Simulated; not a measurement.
# Cu2FeC6N6F6NaMnCs2, PBE: a self-consistent calculation at fixed positions

Program: an electronic-structure code (development build), plane waves with its own PAW datasets. The cell is a stack of two films. It was generated, and needn't be a real material.

## Input

Lengths are in Å, energies in eV and positions fractional. Keys for the starting density, mixing and convergence are left out.

```yaml
crystal:
  lattice:
    - [6.754804, 0.019786, -0.003468]
    - [3.394537, 5.889356, -0.020551]
    - [-0.006077, -0.038075, 11.969077]
  atoms:
    - { symbol: Cu, position: [0.618306, 0.495377, 0.336665], spin: 1.0 }
    - { symbol: Cu, position: [0.279055, 0.160593, 0.195351], spin: -1.0 }
    - { symbol: Fe, position: [0.954917, 0.822456, 0.054515], spin: 4.0 }
    - { symbol: C, position: [0.395466, 0.278049, 0.513325] }
    - { symbol: C, position: [0.429247, 0.89387, 0.513042] }
    - { symbol: C, position: [0.829065, 0.691439, 0.163636] }
    - { symbol: C, position: [0.82093, 0.079062, 0.159027] }
    - { symbol: C, position: [0.03614, 0.297551, 0.516269] }
    - { symbol: C, position: [0.204734, 0.695825, 0.160889] }
    - { symbol: "N", position: [0.480661, 0.368536, 0.444191] }
    - { symbol: "N", position: [0.487635, 0.73968, 0.435744] }
    - { symbol: "N", position: [0.733543, 0.619926, 0.225243] }
    - { symbol: "N", position: [0.749952, 0.236185, 0.230677] }
    - { symbol: "N", position: [0.882855, 0.361803, 0.443323] }
    - { symbol: "N", position: [0.365577, 0.620437, 0.230227] }
    - { symbol: F, position: [0.577241, 0.560527, 0.941227] }
    - { symbol: F, position: [0.960329, 0.365983, 0.718481] }
    - { symbol: F, position: [0.955478, 0.934989, 0.711741] }
    - { symbol: F, position: [0.570287, 0.136452, 0.943478] }
    - { symbol: F, position: [0.407638, 0.933136, 0.718319] }
    - { symbol: F, position: [0.170891, 0.535125, 0.933151] }
    - { symbol: Na, position: [0.775722, 0.750622, 0.830417] }
    - { symbol: Mn, position: [0.114111, 0.074226, 0.632898], spin: -4.5 }
    - { symbol: Cs, position: [0.447013, 0.402359, 0.728025] }
    - { symbol: Cs, position: [0.114087, 0.076932, 0.914865] }
kpoints:
  mp_grid: { grid: [3, 3, 2], shift: [0.5, 0.0, 0.5] }
magnetization:
  spin_polarized: true
scf:
  occupations: { method: methfessel_paxton, width: 0.1697 }
hamiltonian:
  pseudopotentials: { kind: paw }
  xc: pbe
basis:
  ecutwfc: 420
```

## Result

- Free energy: -43103.9780 eV per cell, -1724.1591 eV per atom (its zero depends on the PAW datasets)
- Energy extrapolated to zero smearing: -43103.9766 eV per cell
- Valence electrons: 192
- k-points at the start of the run: 9
- Spin: collinear
- Total spin moment of the cell: about -2.0 μB

Electrons near each atom are the smooth valence density's integral over a sphere (radii in Å: Cu 1.40, Fe 1.40, C 1.06, N 1.02, F 0.96, Na 1.40, Mn 1.40, Cs 1.40). The spheres may overlap, only waves up to 11 Å⁻¹ are summed, and the values aren't ionic charges. The spin moments are the program's own, from other spheres that don't overlap.

| Atom | Electrons | Spin moment, μB |
|---|---|---|
| Cu 1 | 19.54 | 0.74 |
| Cu 2 | 17.65 | -0.02 |
| Fe 3 | 15.83 | 0.36 |
| C 4 | 3.91 | 0.05 |
| C 5 | 3.99 | 0.04 |
| C 6 | 4.30 | 0.00 |
| C 7 | 4.24 | 0.00 |
| C 8 | 4.28 | 0.06 |
| C 9 | 4.25 | -0.01 |
| N 10 | 4.96 | 0.08 |
| N 11 | 5.07 | 0.07 |
| N 12 | 5.18 | 0.03 |
| N 13 | 5.11 | 0.04 |
| N 14 | 5.10 | 0.01 |
| N 15 | 5.13 | 0.04 |
| F 16 | 6.56 | 0.21 |
| F 17 | 6.66 | -0.04 |
| F 18 | 6.67 | -0.07 |
| F 19 | 6.57 | 0.03 |
| F 20 | 6.67 | -0.08 |
| F 21 | 6.59 | 0.02 |
| Na 22 | 8.16 | 0.00 |
| Mn 23 | 14.53 | -3.28 |
| Cs 24 | 6.70 | 0.01 |
| Cs 25 | 6.68 | 0.00 |

Long-wave Fourier components of the smooth valence density, as its integral over the cell times exp(-iG·r), in electrons:

| h k l | d, Å | Re | Im |
|---|---|---|---|
| 0 0 1 | 11.969 | 9.62 | -8.21 |
| 0 0 2 | 5.984 | -20.1 | -6.88 |
| 0 1 0 | 5.879 | -1.15 | -7.97 |
| 1 1 0 | 5.872 | 9.02 | -21.4 |
| 1 0 0 | 5.842 | -1.51 | -2.07 |
| 0 1 -1 | 5.290 | 12.0 | -1.14 |
| 1 1 -1 | 5.280 | -9.26 | 43.8 |
| 0 1 1 | 5.264 | 7.96 | 42.9 |
| 1 1 1 | 5.263 | -12.9 | 31.1 |
| 1 0 1 | 5.255 | 24.1 | 23.0 |
| 1 0 -1 | 5.245 | 7.79 | -16.9 |
| 0 1 -2 | 4.207 | 6.00 | 48.9 |
| 1 1 -2 | 4.200 | -1.54 | 10.8 |
| 1 0 2 | 4.185 | -21.5 | -34.6 |

This state isn't known to be the ground state.
